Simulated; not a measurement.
# CdSnMo2Se4, r2SCAN with spin-orbit coupling: a self-consistent calculation at fixed positions

Program: an electronic-structure code (development build), plane waves with its own PAW datasets. The cell is a known structure type with other elements put in, at an estimated volume. It was generated, and needn't be a real material.

## Input

Lengths are in Å, energies in eV and positions fractional. Keys for the starting density, mixing and convergence are left out.

```yaml
crystal:
  lattice:
    - [4.756989, 4.828226, 0.0]
    - [4.756989, -4.828226, 0.0]
    - [4.764267, 0.0, -4.792628]
  atoms:
    - { symbol: Cd, position: [0.0054, 0.9946, 0.5] }
    - { symbol: Sn, position: [0.25505, 0.74495, 0.0] }
    - { symbol: Mo, position: [0.7966, 0.2034, 0.0], spin: 2, spin_axis: [0.70501, 0.0, -0.7092] }
    - { symbol: Mo, position: [0.5373, 0.4627, 0.5], spin: -2, spin_axis: [0.70501, 0.0, -0.7092] }
    - { symbol: Se, position: [0.6156, 0.8502, 0.9741] }
    - { symbol: Se, position: [0.1498, 0.3844, 0.0259] }
    - { symbol: Se, position: [0.3335, 0.0803, 0.5618] }
    - { symbol: Se, position: [0.9197, 0.6665, 0.4382] }
kpoints:
  mp_grid: { grid: [3, 3, 4], shift: [0.0, 0.0, 0.5] }
magnetization:
  noncollinear: true
  spin_orbit: true
scf:
  occupations: { method: fermi_dirac }
hamiltonian:
  pseudopotentials: { kind: paw_fr }
  xc: r2scan
basis:
  ecutwfc: 500
```

## Result

- Free energy: -46108.9244 eV per cell, -5763.6155 eV per atom (its zero depends on the PAW datasets)
- Energy extrapolated to zero smearing: -46108.9032 eV per cell
- Valence electrons: 126
- k-points at the start of the run: 24
- Spin: spinor wavefunctions
- Total spin moment of the cell: about (0.1, 0.0, -0.1) μB

Electrons near each atom are the smooth valence density's integral over a sphere (radii in Å: Cd 1.40, Sn 1.40, Mo 1.40, Se 1.40). The spheres may overlap, only waves up to 11 Å⁻¹ are summed, and the values aren't ionic charges. The spin moments are the program's own, under a smooth weight round each atom that overlaps its neighbours', so an atom can show some of a neighbour's spin and they needn't add up to the total.

| Atom | Electrons | Spin moment (x, y, z), μB |
|---|---|---|
| Cd 1 | 18.83 | -0.01, 0.00, 0.01 |
| Sn 2 | 12.50 | 0.00, 0.00, 0.00 |
| Mo 3 | 12.22 | 2.08, 0.00, -2.09 |
| Mo 4 | 12.27 | -1.98, 0.00, 1.99 |
| Se 5 | 15.19 | -0.01, 0.00, 0.01 |
| Se 6 | 15.19 | -0.01, 0.00, 0.01 |
| Se 7 | 15.20 | 0.00, 0.00, 0.00 |
| Se 8 | 15.20 | 0.00, 0.00, 0.00 |

Long-wave Fourier components of the smooth valence density, as its integral over the cell times exp(-iG·r), in electrons:

| h k l | d, Å | Re | Im |
|---|---|---|---|
| 0 1 1 | 5.537 | -6.56 | 9.98 |
| 1 0 1 | 5.537 | -6.56 | -9.98 |
| 0 1 0 | 5.531 | 12.2 | 5.80 |
| 1 0 0 | 5.531 | 12.2 | -5.80 |
| 1 -1 0 | 4.828 | 8.59 | 0.53 |
| 0 0 1 | 4.793 | -4.29 | 0.00 |
| 1 1 1 | 4.757 | -4.36 | 0.00 |
| 1 -1 -1 | 3.401 | -35.6 | 55.1 |
| 1 -1 1 | 3.401 | -35.6 | 55.1 |
| 0 2 1 | 3.389 | -40.8 | 34.6 |
| 2 0 1 | 3.389 | -40.8 | -34.6 |
| 1 1 2 | 3.379 | -2.35 | 0.00 |
| 1 1 0 | 3.374 | -2.43 | 0.00 |
| 1 -2 -1 | 2.906 | -10.9 | -6.80 |

This state isn't known to be the ground state.
